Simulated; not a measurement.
# F6KVCs2, PBE: a self-consistent calculation at fixed positions

Program: an electronic-structure code (development build), plane waves with its own PAW datasets. The cell matches entry 1534152 of the Crystallography Open Database, at 0.981 times its volume per atom.

## Input

Lengths are in Å, energies in eV and positions fractional. Keys for the starting density, mixing and convergence are left out.

```yaml
crystal:
  lattice:
    - [0.0, 4.494364, 4.494364]
    - [4.494364, 0.0, 4.494364]
    - [4.494364, 4.494364, 0.0]
  atoms:
    - { symbol: F, position: [0.785, 0.215, 0.215] }
    - { symbol: F, position: [0.215, 0.785, 0.215] }
    - { symbol: F, position: [0.215, 0.785, 0.785] }
    - { symbol: F, position: [0.785, 0.215, 0.785] }
    - { symbol: F, position: [0.215, 0.215, 0.785] }
    - { symbol: F, position: [0.785, 0.785, 0.215] }
    - { symbol: K, position: [0.5, 0.5, 0.5] }
    - { symbol: V, position: [0.0, 0.0, 0.0] }
    - { symbol: Cs, position: [0.25, 0.25, 0.25] }
    - { symbol: Cs, position: [0.75, 0.75, 0.75] }
kpoints:
  mp_grid: { grid: [4, 4, 4], shift: [0.0, 0.0, 0.0] }
magnetization:
  spin_polarized: false
scf:
  occupations: { method: fermi_dirac }
  lower_state_search: "off"
hamiltonian:
  pseudopotentials: { kind: paw }
  xc: pbe
basis:
  ecutwfc: 420
```

## Result

- Free energy: -20653.3717 eV per cell, -2065.3372 eV per atom (its zero depends on the PAW datasets)
- Energy extrapolated to zero smearing: -20653.1833 eV per cell
- Valence electrons: 82
- k-points at the start of the run: 8
- Spin: not polarised

Electrons near each atom are the smooth valence density's integral over a sphere (radii in Å: F 0.96, K 1.40, V 1.40, Cs 1.40). The spheres may overlap, only waves up to 11 Å⁻¹ are summed, and the values aren't ionic charges.

| Atom | Electrons |
|---|---|
| F 1 | 6.72 |
| F 2 | 6.72 |
| F 3 | 6.72 |
| F 4 | 6.72 |
| F 5 | 6.72 |
| F 6 | 6.72 |
| K 7 | 7.91 |
| V 8 | 13.09 |
| Cs 9 | 6.70 |
| Cs 10 | 6.70 |

Long-wave Fourier components of the smooth valence density, as its integral over the cell times exp(-iG·r), in electrons:

| h k l | d, Å | Re | Im |
|---|---|---|---|
| 0 0 1 | 5.190 | 12.2 | 0.00 |
| 0 1 0 | 5.190 | 12.2 | 0.00 |
| 1 0 0 | 5.190 | 12.2 | 0.00 |
| 1 1 1 | 5.190 | 12.2 | 0.00 |
| 0 1 1 | 4.494 | 20.2 | 0.00 |
| 1 0 1 | 4.494 | 20.2 | 0.00 |
| 1 1 0 | 4.494 | 20.2 | 0.00 |
| 0 1 -1 | 3.178 | 11.3 | 0.00 |
| 1 0 -1 | 3.178 | 11.3 | 0.00 |
| 1 1 2 | 3.178 | 11.3 | 0.00 |
| 1 -1 0 | 3.178 | 11.3 | 0.00 |
| 1 2 1 | 3.178 | 11.3 | 0.00 |
| 2 1 1 | 3.178 | 11.3 | 0.00 |
| 0 1 2 | 2.710 | 1.21 | 0.00 |

This state isn't known to be the ground state.
